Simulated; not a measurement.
# KEuS2, HSE06: a self-consistent calculation at fixed positions

Program: an electronic-structure code (development build), plane waves with its own PAW datasets. The cell is a known structure type with other elements put in, at an estimated volume. It was generated, and needn't be a real material.

## Input

Lengths are in Å, energies in eV and positions fractional. Keys for the starting density, mixing and convergence are left out.

```yaml
crystal:
  lattice:
    - [2.032777, -3.520872, 0.0]
    - [-2.032777, 1.173621, 7.358306]
    - [-2.032777, -3.520872, 0.0]
  atoms:
    - { symbol: K, position: [0.0, 0.0, 0.0] }
    - { symbol: Eu, position: [0.0, 0.5, 0.5], spin: 7.0 }
    - { symbol: S, position: [0.469, 0.7035, 0.7655] }
    - { symbol: S, position: [0.531, 0.2965, 0.2345] }
kpoints:
  mp_grid: { grid: [3, 1, 3], shift: [0, 0, 0] }
magnetization:
  spin_polarized: true
scf:
  occupations: { method: gaussian, width: 0.0153 }
hamiltonian:
  pseudopotentials: { kind: paw }
  xc: hse06
basis:
  ecutwfc: 420
```

## Result

The hybrid ran on the mesh above. Its free energy and density were then corrected to a 5×3×5 mesh, by adding the change that a PBE run showed between the two meshes.

- Free energy: -12119.2619 eV per cell, -3029.8155 eV per atom (its zero depends on the PAW datasets)
- Valence electrons: 38
- k-points at the start of the run: 4
- Spin: collinear
- Total spin moment of the cell: about 6.0 μB

Electrons near each atom are the smooth valence density's integral over a sphere (radii in Å: K 1.40, Eu 1.40, S 1.32). The spheres may overlap, only waves up to 11 Å⁻¹ are summed, and the values aren't ionic charges. The spin moments are the program's own, from other spheres that don't overlap.

| Atom | Electrons | Spin moment, μB |
|---|---|---|
| K 1 | 7.85 | 0.00 |
| Eu 2 | 14.60 | 6.07 |
| S 3 | 5.42 | -0.06 |
| S 4 | 5.42 | -0.06 |

Long-wave Fourier components of the smooth valence density, as its integral over the cell times exp(-iG·r), in electrons:

| h k l | d, Å | Re | Im |
|---|---|---|---|
| 0 1 0 | 7.358 | -10.2 | 0.00 |
| 0 2 0 | 3.679 | 11.0 | 0.00 |
| 0 0 1 | 3.477 | -4.30 | 0.00 |
| 1 0 1 | 3.477 | -4.30 | 0.00 |
| 1 -1 0 | 3.477 | -4.30 | 0.00 |
| 0 1 1 | 3.354 | 9.65 | 0.00 |
| 1 0 0 | 3.354 | 9.65 | 0.00 |
| 1 -1 1 | 3.354 | 9.65 | 0.00 |
| 0 1 -1 | 2.968 | 19.4 | 0.00 |
| 1 1 1 | 2.968 | 19.4 | 0.00 |
| 1 -2 0 | 2.968 | 19.4 | 0.00 |
| 0 2 1 | 2.753 | -1.99 | 0.00 |
| 1 1 0 | 2.753 | -1.99 | 0.00 |
| 1 -2 1 | 2.753 | -1.99 | 0.00 |

This state isn't known to be the ground state.
